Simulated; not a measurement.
# Ag8S3, PBE: a self-consistent calculation at fixed positions

Program: an electronic-structure code (development build), plane waves with its own PAW datasets. The cell is a crystal's, with a point defect. It was generated, and needn't be a real material.

## Input

Lengths are in Å, energies in eV and positions fractional. Keys for the starting density, mixing and convergence are left out.

```yaml
crystal:
  lattice:
    - [4.318855, 0.016185, -0.06577]
    - [0.02644, 7.073069, -0.030402]
    - [-1.457932, -0.039154, 7.994255]
  atoms:
    - { symbol: Ag, position: [0.743387, 0.996534, 0.323571] }
    - { symbol: Ag, position: [0.708738, 0.494317, 0.199756] }
    - { symbol: Ag, position: [0.266396, 0.013619, 0.731463] }
    - { symbol: Ag, position: [0.264451, 0.46751, 0.814022] }
    - { symbol: Ag, position: [0.252126, 0.301763, 0.437417] }
    - { symbol: Ag, position: [0.130992, 0.81866, 0.076973] }
    - { symbol: Ag, position: [0.740667, 0.724655, 0.573341] }
    - { symbol: Ag, position: [0.725225, 0.199375, 0.927404] }
    - { symbol: S, position: [0.348948, 0.243876, 0.123412] }
    - { symbol: S, position: [0.184612, 0.744082, 0.394852] }
    - { symbol: S, position: [0.876032, 0.227208, 0.662634] }
kpoints:
  mp_grid: { grid: [4, 3, 3], shift: [0.5, 0.5, 0.5] }
magnetization:
  spin_polarized: true
scf:
  occupations: { method: fermi_dirac, width: 0.0607 }
hamiltonian:
  pseudopotentials: { kind: paw }
  xc: pbe
total_charge: 2
basis:
  ecutwfc: 420
```

## Result

- Free energy: -63448.1996 eV per cell, -5768.0181 eV per atom (its zero depends on the PAW datasets)
- Energy extrapolated to zero smearing: -63448.1802 eV per cell
- Valence electrons: 168
- k-points at the start of the run: 18
- Spin: collinear, with every site's spin moment under 0.01 μB

Electrons near each atom are the smooth valence density's integral over a sphere (radii in Å: Ag 1.40, S 1.32). The spheres may overlap, only waves up to 11 Å⁻¹ are summed, and the values aren't ionic charges.

| Atom | Electrons |
|---|---|
| Ag 1 | 17.82 |
| Ag 2 | 17.86 |
| Ag 3 | 17.99 |
| Ag 4 | 17.81 |
| Ag 5 | 17.77 |
| Ag 6 | 17.73 |
| Ag 7 | 17.83 |
| Ag 8 | 18.04 |
| S 9 | 5.17 |
| S 10 | 5.10 |
| S 11 | 5.31 |

Long-wave Fourier components of the smooth valence density, as its integral over the cell times exp(-iG·r), in electrons:

| h k l | d, Å | Re | Im |
|---|---|---|---|
| 0 0 1 | 7.971 | -1.40 | -0.65 |
| 0 1 0 | 7.073 | 5.47 | -10.5 |
| 0 1 -1 | 5.313 | -11.2 | -9.83 |
| 0 1 1 | 5.268 | 5.54 | -4.18 |
| 1 0 0 | 4.237 | 1.53 | -0.60 |
| 1 0 -1 | 4.085 | -22.7 | -1.47 |
| 0 0 2 | 3.986 | -9.37 | 5.13 |
| 1 1 0 | 3.644 | 0.72 | 14.6 |
| 1 -1 0 | 3.625 | 12.5 | -8.74 |
| 1 1 -1 | 3.552 | 36.3 | 12.4 |
| 0 2 0 | 3.536 | 0.17 | 9.82 |
| 1 -1 -1 | 3.522 | -25.9 | -14.3 |
| 0 1 -2 | 3.485 | -33.0 | 0.74 |
| 1 0 1 | 3.472 | 26.3 | -4.63 |

This state isn't known to be the ground state.
